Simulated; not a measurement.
# Ba6Zn3N6, a composed functional: a self-consistent calculation at fixed positions

Program: an electronic-structure code (development build), plane waves with its own PAW datasets. The cell is a slab in vacuum. It was generated, and needn't be a real material.

## Input

Lengths are in Å, energies in eV and positions fractional. Keys for the starting density, mixing and convergence are left out.

```yaml
crystal:
  lattice:
    - [7.206912, 0.0, 0.0]
    - [-1.171157, -3.999297, 0.0]
    - [0.0, 0.0, 28.15137775]
  atoms:
    - { symbol: Ba, position: [0.746895, 0.368162, 0.34548654] }
    - { symbol: Ba, position: [0.95784, 0.476104, 0.48254811] }
    - { symbol: Ba, position: [0.173818, 0.517769, 0.62849729] }
    - { symbol: Ba, position: [0.326966, 0.662023, 0.30193904] }
    - { symbol: Ba, position: [0.526399, 0.743047, 0.44030414] }
    - { symbol: Ba, position: [0.721078, 0.812374, 0.59007978] }
    - { symbol: Zn, position: [0.151275, 0.084963, 0.38959319] }
    - { symbol: Zn, position: [0.367367, 0.145766, 0.53442069] }
    - { symbol: Zn, position: [0.564892, 0.258562, 0.68076076] }
    - { symbol: "N", position: [0.405272, 0.19071, 0.37331609] }
    - { symbol: "N", position: [0.59312, 0.283392, 0.51585434] }
    - { symbol: "N", position: [0.795321, 0.384181, 0.65667184] }
    - { symbol: "N", position: [0.901332, 0.958451, 0.41524395] }
    - { symbol: "N", position: [0.097916, 0.027227, 0.55668347] }
    - { symbol: "N", position: [0.316207, 0.15283, 0.69806096] }
kpoints:
  mp_grid: { grid: [3, 5, 1], shift: [0.0, 0.0, 0.0] }
magnetization:
  spin_polarized: false
scf:
  occupations: { method: fermi_dirac }
  lower_state_search: "off"
hamiltonian:
  pseudopotentials: { kind: paw }
  xc: { exchange: { b88: 0.86, slater: 0.14 }, correlation: pbe }
efield:
  axis: 3
  dipole_correction: true
basis:
  ecutwfc: 420
```

## Result

- Free energy: -47854.3307 eV per cell, -3190.2887 eV per atom (its zero depends on the PAW datasets)
- Energy extrapolated to zero smearing: -47854.1593 eV per cell
- Valence electrons: 126
- k-points at the start of the run: 8
- Spin: not polarised

Electrons near each atom are the smooth valence density's integral over a sphere (radii in Å: Ba 1.40, Zn 1.40, N 1.02). The spheres may overlap, only waves up to 11 Å⁻¹ are summed, and the values aren't ionic charges.

| Atom | Electrons |
|---|---|
| Ba 1 | 7.44 |
| Ba 2 | 7.39 |
| Ba 3 | 7.37 |
| Ba 4 | 7.36 |
| Ba 5 | 7.41 |
| Ba 6 | 7.38 |
| Zn 7 | 11.94 |
| Zn 8 | 12.24 |
| Zn 9 | 12.24 |
| N 10 | 4.76 |
| N 11 | 4.85 |
| N 12 | 4.70 |
| N 13 | 4.68 |
| N 14 | 4.59 |
| N 15 | 4.51 |

Long-wave Fourier components of the smooth valence density, as its integral over the cell times exp(-iG·r), in electrons:

| h k l | d, Å | Re | Im |
|---|---|---|---|
| 0 0 1 | 28.151 | -90.4 | 1.09 |
| 0 0 2 | 14.076 | 19.0 | 0.26 |
| 0 0 3 | 9.384 | 24.3 | -3.95 |
| 0 0 4 | 7.038 | -18.3 | 4.50 |
| 1 0 0 | 6.916 | -13.4 | -7.32 |
| 1 0 1 | 6.717 | -0.05 | -2.16 |
| 1 0 -1 | 6.717 | 11.4 | 10.4 |
| 1 0 2 | 6.207 | 11.5 | 7.06 |
| 1 0 -2 | 6.207 | 1.57 | -5.88 |
| 0 0 5 | 5.630 | -5.84 | 4.02 |
| 1 0 3 | 5.567 | -4.24 | -2.04 |
| 1 0 -3 | 5.567 | -7.14 | 1.15 |
| 1 0 4 | 4.933 | -16.3 | -2.91 |
| 1 0 -4 | 4.933 | -0.97 | -0.50 |

This state isn't known to be the ground state.
